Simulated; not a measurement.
# PdS2Cs2Br4, a composed functional: a self-consistent calculation at fixed positions

Program: an electronic-structure code (development build), plane waves with its own PAW datasets. The cell is a known structure type with other elements put in, at an estimated volume. It was generated, and needn't be a real material.

## Input

Lengths are in Å, energies in eV and positions fractional. Keys for the starting density, mixing and convergence are left out.

```yaml
crystal:
  lattice:
    - [-3.990994, 3.990994, 4.271035]
    - [3.990994, -3.990994, 4.271035]
    - [3.990994, 3.990994, -4.271035]
  atoms:
    - { symbol: Pd, position: [0.0, 0.0, 0.0] }
    - { symbol: S, position: [0.34815, 0.34815, 0.0] }
    - { symbol: S, position: [0.65185, 0.65185, 0.0] }
    - { symbol: Cs, position: [0.75, 0.25, 0.5] }
    - { symbol: Cs, position: [0.25, 0.75, 0.5] }
    - { symbol: Br, position: [0.20356, 0.20356, 0.40712] }
    - { symbol: Br, position: [0.20356, 0.79644, 0.0] }
    - { symbol: Br, position: [0.79644, 0.79644, 0.59288] }
    - { symbol: Br, position: [0.79644, 0.20356, 0.0] }
kpoints:
  mp_grid: { grid: [3, 3, 3], shift: [0.0, 0.0, 0.0] }
magnetization:
  spin_polarized: false
scf:
  occupations: { method: fermi_dirac, width: 0.0819 }
  lower_state_search: "off"
hamiltonian:
  pseudopotentials: { kind: paw }
  xc: { exchange: rpbe, correlation: lyp }
total_charge: -2
basis:
  ecutwfc: 420
```

## Result

- Free energy: -31292.1688 eV per cell, -3476.9076 eV per atom (its zero depends on the PAW datasets)
- Energy extrapolated to zero smearing: -31292.1655 eV per cell
- Valence electrons: 78
- k-points at the start of the run: 6
- Spin: not polarised

Electrons near each atom are the smooth valence density's integral over a sphere (radii in Å: Pd 1.40, S 1.32, Cs 1.40, Br 1.40). The spheres may overlap, only waves up to 11 Å⁻¹ are summed, and the values aren't ionic charges.

| Atom | Electrons |
|---|---|
| Pd 1 | 17.85 |
| S 2 | 5.16 |
| S 3 | 5.16 |
| Cs 4 | 6.76 |
| Cs 5 | 6.76 |
| Br 6 | 6.33 |
| Br 7 | 6.33 |
| Br 8 | 6.33 |
| Br 9 | 6.33 |

Long-wave Fourier components of the smooth valence density, as its integral over the cell times exp(-iG·r), in electrons:

| h k l | d, Å | Re | Im |
|---|---|---|---|
| 0 1 0 | 5.832 | 16.4 | 0.00 |
| 0 1 -1 | 5.832 | 16.4 | 0.00 |
| 1 0 0 | 5.832 | 16.4 | 0.00 |
| 1 0 -1 | 5.832 | 16.4 | 0.00 |
| 0 0 1 | 5.644 | 14.9 | 0.00 |
| 1 -1 0 | 5.644 | 14.9 | 0.00 |
| 1 1 -1 | 4.271 | 19.5 | 0.00 |
| 1 -1 1 | 3.991 | 16.4 | 0.00 |
| 1 -1 -1 | 3.991 | 16.4 | 0.00 |
| 2 0 -1 | 3.406 | 19.1 | 0.00 |
| 0 2 -1 | 3.406 | 19.1 | 0.00 |
| 1 1 0 | 3.406 | 19.1 | 0.00 |
| 1 1 -2 | 3.406 | 19.1 | 0.00 |
| 0 1 1 | 3.294 | 5.64 | 0.00 |

This state isn't known to be the ground state.
